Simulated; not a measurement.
# Sn3Rh3Tm3, r2SCAN: a self-consistent calculation at fixed positions

Program: an electronic-structure code (development build), plane waves with its own PAW datasets. The cell is strained, with displaced atoms. It was generated, and needn't be a real material.

## Input

Lengths are in Å, energies in eV and positions fractional. Keys for the starting density, mixing and convergence are left out.

```yaml
crystal:
  lattice:
    - [3.768029, 6.525723, -0.007308]
    - [-3.756451, 6.519039, -0.021361]
    - [0.00688, -0.008104, 3.679056]
  atoms:
    - { symbol: Sn, position: [0.7511, 0.261255, 0.439701] }
    - { symbol: Sn, position: [0.249317, 0.01417, 0.530804] }
    - { symbol: Sn, position: [0.019097, 0.726977, 0.459932] }
    - { symbol: Rh, position: [0.302148, 0.345747, 0.475958] }
    - { symbol: Rh, position: [0.687284, 0.63436, 0.518118] }
    - { symbol: Tm, position: [0.394589, 0.596141, 0.06325] }
    - { symbol: Tm, position: [0.619664, 0.99273, 0.033367] }
    - { symbol: Tm, position: [0.990655, 0.392926, 0.982325] }
    - { symbol: Rh, position: [0.992354, 0.004805, 0.009532] }
kpoints:
  mp_grid: { grid: [3, 3, 5], shift: [0.0, 0.5, 0.5] }
magnetization:
  spin_polarized: false
scf:
  occupations: { method: fermi_dirac }
  lower_state_search: standard
hamiltonian:
  pseudopotentials: { kind: paw }
  xc: r2scan
basis:
  ecutwfc: 500
```

## Result

- Free energy: -76133.5774 eV per cell, -8459.2864 eV per atom (its zero depends on the PAW datasets)
- Energy extrapolated to zero smearing: -76133.0973 eV per cell
- Valence electrons: 162
- k-points at the start of the run: 23
- Spin: not polarised

Electrons near each atom are the smooth valence density's integral over a sphere (radii in Å: Sn 1.40, Rh 1.40, Tm 1.40). The spheres may overlap, only waves up to 11 Å⁻¹ are summed, and the values aren't ionic charges.

| Atom | Electrons |
|---|---|
| Sn 1 | 12.58 |
| Sn 2 | 12.43 |
| Sn 3 | 12.52 |
| Rh 4 | 16.40 |
| Rh 5 | 16.39 |
| Tm 6 | 20.98 |
| Tm 7 | 20.92 |
| Tm 8 | 21.08 |
| Rh 9 | 16.64 |

Long-wave Fourier components of the smooth valence density, as its integral over the cell times exp(-iG·r), in electrons:

| h k l | d, Å | Re | Im |
|---|---|---|---|
| 1 0 0 | 6.523 | 5.95 | 1.55 |
| 1 1 0 | 6.522 | -0.23 | -1.36 |
| 0 1 0 | 6.513 | -6.68 | -3.04 |
| 2 1 0 | 3.768 | 5.61 | -17.7 |
| 1 -1 0 | 3.762 | 3.93 | 20.4 |
| 1 2 0 | 3.762 | -1.35 | 20.6 |
| 0 0 1 | 3.679 | 10.8 | -13.9 |
| 2 0 0 | 3.261 | 6.63 | -0.58 |
| 2 2 0 | 3.261 | 13.1 | 0.15 |
| 0 2 0 | 3.256 | 23.5 | -2.02 |
| 0 1 -1 | 3.211 | 7.92 | -1.90 |
| 1 1 -1 | 3.210 | -3.18 | 11.1 |
| 1 0 1 | 3.206 | 3.78 | 11.3 |
| 1 0 -1 | 3.203 | 3.46 | -1.69 |

This state isn't known to be the ground state.
